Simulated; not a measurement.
# Pb2Ti2O6, PBE: a self-consistent calculation at fixed positions

Program: an electronic-structure code (development build), plane waves with its own PAW datasets. The cell matches entry 2107533 of the Crystallography Open Database, at 0.983 times its volume per atom.

## Input

Lengths are in Å, energies in eV and positions fractional. Keys for the starting density, mixing and convergence are left out.

```yaml
crystal:
  lattice:
    - [3.94770707, 0.0, 3.94770707]
    - [0.0, 3.94770707, 0.0]
    - [3.94770707, 0.0, -3.94770707]
  atoms:
    - { symbol: Pb, position: [0.0, 0.0, 0.0] }
    - { symbol: Pb, position: [0.5, 0.0, 0.5] }
    - { symbol: Ti, position: [0.0, 0.5, 0.5] }
    - { symbol: Ti, position: [0.5, 0.5, 0.0] }
    - { symbol: O, position: [0.25, 0.5, 0.75] }
    - { symbol: O, position: [0.75, 0.5, 0.25] }
    - { symbol: O, position: [0.0, 0.0, 0.5] }
    - { symbol: O, position: [0.5, 0.0, 0.0] }
    - { symbol: O, position: [0.25, 0.5, 0.25] }
    - { symbol: O, position: [0.75, 0.5, 0.75] }
kpoints:
  mp_grid: { grid: [3, 5, 3], shift: [0.0, 0.0, 0.0] }
magnetization:
  spin_polarized: false
scf:
  occupations: { method: fermi_dirac }
hamiltonian:
  pseudopotentials: { kind: paw }
  xc: pbe
basis:
  ecutwfc: 420
```

## Result

- Free energy: -32224.6602 eV per cell, -3222.4660 eV per atom (its zero depends on the PAW datasets)
- Energy extrapolated to zero smearing: -32224.6602 eV per cell
- Valence electrons: 88
- k-points at the start of the run: 9
- Spin: not polarised

Electrons near each atom are the smooth valence density's integral over a sphere (radii in Å: Pb 1.40, Ti 1.40, O 0.95). The spheres may overlap, only waves up to 11 Å⁻¹ are summed, and the values aren't ionic charges.

| Atom | Electrons |
|---|---|
| Pb 1 | 11.78 |
| Pb 2 | 11.78 |
| Ti 3 | 11.86 |
| Ti 4 | 11.86 |
| O 5 | 5.69 |
| O 6 | 5.69 |
| O 7 | 5.69 |
| O 8 | 5.69 |
| O 9 | 5.69 |
| O 10 | 5.69 |

Long-wave Fourier components of the smooth valence density, as its integral over the cell times exp(-iG·r), in electrons:

| h k l | d, Å | Re | Im |
|---|---|---|---|
| 0 1 0 | 3.948 | -8.72 | 0.00 |
| 1 0 1 | 3.948 | -8.72 | 0.00 |
| 1 0 -1 | 3.948 | -8.72 | 0.00 |
| 0 0 2 | 2.792 | 18.7 | 0.00 |
| 1 1 1 | 2.792 | 18.7 | 0.00 |
| 1 1 -1 | 2.792 | 18.7 | 0.00 |
| 1 -1 1 | 2.792 | 18.7 | 0.00 |
| 1 -1 -1 | 2.792 | 18.7 | 0.00 |
| 2 0 0 | 2.792 | 18.7 | 0.00 |
| 0 1 2 | 2.279 | 20.9 | 0.00 |
| 0 1 -2 | 2.279 | 20.9 | 0.00 |
| 2 1 0 | 2.279 | 20.9 | 0.00 |
| 2 -1 0 | 2.279 | 20.9 | 0.00 |
| 0 2 0 | 1.974 | 35.6 | 0.00 |

This state isn't known to be the ground state.
